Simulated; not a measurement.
# Ba2CoO6W, PBE +U: a self-consistent calculation at fixed positions

Program: an electronic-structure code (development build), plane waves with its own PAW datasets. The cell is strained, with displaced atoms. It was generated, and needn't be a real material.

## Input

Lengths are in Å, energies in eV and positions fractional. Keys for the starting density, mixing and convergence are left out.

```yaml
crystal:
  lattice:
    - [0.043564, 3.971694, 3.83677]
    - [3.959825, 0.008876, 3.871459]
    - [3.994697, 4.041255, -0.025996]
  atoms:
    - { symbol: Ba, position: [0.240264, 0.251532, 0.251927] }
    - { symbol: Ba, position: [0.74764, 0.748958, 0.747352] }
    - { symbol: Co, position: [0.011521, 0.982451, 0.009253], spin: 3.0 }
    - { symbol: O, position: [0.74043, 0.275558, 0.255264] }
    - { symbol: O, position: [0.253663, 0.737686, 0.264827] }
    - { symbol: O, position: [0.264671, 0.738375, 0.73799] }
    - { symbol: O, position: [0.73991, 0.257268, 0.73669] }
    - { symbol: O, position: [0.254405, 0.265454, 0.745596] }
    - { symbol: O, position: [0.744351, 0.738058, 0.245975] }
    - { symbol: W, position: [0.503661, 0.486798, 0.496308], spin: 1.0 }
kpoints:
  mp_grid: { grid: [4, 4, 4], shift: [0.0, 0.5, 0.5] }
magnetization:
  spin_polarized: true
scf:
  occupations: { method: fermi_dirac, width: 0.0287 }
hamiltonian:
  pseudopotentials: { kind: paw }
  xc: pbe
  hubbard:
    projectors: all-electron-ortho-atomic
    sites: [{ species: Co, l: d, u_eff: 2.66 }]
basis:
  ecutwfc: 420
```

## Result

- Free energy: -30821.0890 eV per cell, -3082.1089 eV per atom (its zero depends on the PAW datasets)
- Energy extrapolated to zero smearing: -30821.0890 eV per cell
- Valence electrons: 87
- k-points at the start of the run: 32
- Spin: collinear
- Total spin moment of the cell: about 3.0 μB

Electrons near each atom are the smooth valence density's integral over a sphere (radii in Å: Ba 1.40, Co 1.39, O 0.95, W 1.40). The spheres may overlap, only waves up to 11 Å⁻¹ are summed, and the values aren't ionic charges. The spin moments are the program's own, from other spheres that don't overlap.

| Atom | Electrons | Spin moment, μB |
|---|---|---|
| Ba 1 | 7.47 | 0.00 |
| Ba 2 | 7.47 | 0.00 |
| Co 3 | 16.74 | 2.50 |
| O 4 | 5.86 | 0.04 |
| O 5 | 5.80 | 0.05 |
| O 6 | 5.78 | 0.05 |
| O 7 | 5.78 | 0.04 |
| O 8 | 5.84 | 0.04 |
| O 9 | 5.81 | 0.05 |
| W 10 | 14.08 | 0.02 |

Eigenvalues of the Hubbard occupation matrices (spin up; spin down):

- Co 3 3d: 0.99 0.99 0.99 0.99 0.99; 0.07 0.14 0.16 0.97 0.98

Long-wave Fourier components of the smooth valence density, as its integral over the cell times exp(-iG·r), in electrons:

| h k l | d, Å | Re | Im |
|---|---|---|---|
| 0 0 1 | 4.599 | 2.74 | -1.06 |
| 1 1 1 | 4.559 | 1.49 | -1.04 |
| 0 1 0 | 4.547 | 1.50 | 0.91 |
| 1 0 0 | 4.494 | 3.14 | -0.83 |
| 1 0 1 | 4.001 | 22.9 | -2.04 |
| 0 1 1 | 3.955 | 23.0 | 2.20 |
| 1 1 0 | 3.867 | 22.9 | 0.52 |
| 1 1 2 | 2.841 | 16.4 | 0.34 |
| 0 1 -1 | 2.802 | 16.0 | 1.99 |
| 1 -1 0 | 2.785 | 15.8 | -2.79 |
| 1 2 1 | 2.768 | 16.0 | 3.41 |
| 1 0 -1 | 2.761 | 15.8 | 0.46 |
| 2 1 1 | 2.759 | 15.7 | -1.37 |
| 1 0 2 | 2.426 | 7.12 | -2.19 |

This state isn't known to be the ground state.
